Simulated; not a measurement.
# RuC2N2S2, a composed functional: a self-consistent calculation at fixed positions

Program: an electronic-structure code (development build), plane waves with its own PAW datasets. The cell is a known structure type with other elements put in, at an estimated volume. It was generated, and needn't be a real material.

## Input

Lengths are in Å, energies in eV and positions fractional. Keys for the starting density, mixing and convergence are left out.

```yaml
crystal:
  lattice:
    - [0.0, 3.755011, 0.0]
    - [5.333481, -1.877506, 0.0]
    - [1.605915, 0.0, -5.977482]
  atoms:
    - { symbol: Ru, position: [0.0, 0.0, 0.0] }
    - { symbol: C, position: [0.75861, 0.51722, 0.778] }
    - { symbol: C, position: [0.24139, 0.48278, 0.222] }
    - { symbol: "N", position: [0.85963, 0.71926, 0.82342] }
    - { symbol: "N", position: [0.14037, 0.28074, 0.17658] }
    - { symbol: S, position: [0.6103, 0.2206, 0.7332] }
    - { symbol: S, position: [0.3897, 0.7794, 0.2668] }
kpoints:
  mp_grid: { grid: [5, 4, 3], shift: [0.0, 0.5, 0.5] }
magnetization:
  spin_polarized: false
scf:
  occupations: { method: fermi_dirac }
  lower_state_search: "off"
hamiltonian:
  pseudopotentials: { kind: paw }
  xc: { exchange: slater, correlation: vwn5 }
basis:
  ecutwfc: 420
```

## Result

- Free energy: -8729.7047 eV per cell, -1247.1007 eV per atom (its zero depends on the PAW datasets)
- Energy extrapolated to zero smearing: -8729.7006 eV per cell
- Valence electrons: 46
- k-points at the start of the run: 30
- Spin: not polarised

Electrons near each atom are the smooth valence density's integral over a sphere (radii in Å: Ru 1.40, C 1.06, N 1.02, S 1.32). The spheres may overlap, only waves up to 11 Å⁻¹ are summed, and the values aren't ionic charges.

| Atom | Electrons |
|---|---|
| Ru 1 | 15.10 |
| C 2 | 4.75 |
| C 3 | 4.75 |
| N 4 | 5.29 |
| N 5 | 5.29 |
| S 6 | 5.56 |
| S 7 | 5.56 |

Long-wave Fourier components of the smooth valence density, as its integral over the cell times exp(-iG·r), in electrons:

| h k l | d, Å | Re | Im |
|---|---|---|---|
| 0 0 1 | 5.978 | 18.1 | 0.00 |
| 0 1 0 | 5.151 | 6.83 | 0.00 |
| 0 1 1 | 4.526 | 10.6 | 0.00 |
| 1 -1 0 | 3.528 | 11.0 | 0.00 |
| 1 0 0 | 3.528 | 11.0 | 0.00 |
| 0 1 -1 | 3.481 | 10.0 | 0.00 |
| 1 0 1 | 3.164 | -0.39 | 0.00 |
| 1 -1 -1 | 3.164 | -0.39 | 0.00 |
| 0 0 2 | 2.989 | -3.34 | 0.00 |
| 0 1 2 | 2.937 | 7.15 | 0.00 |
| 1 0 -1 | 2.926 | 23.4 | 0.00 |
| 1 -1 1 | 2.926 | 23.4 | 0.00 |
| 0 2 1 | 2.626 | 11.4 | 0.00 |
| 0 2 0 | 2.575 | 2.77 | 0.00 |

This state isn't known to be the ground state.
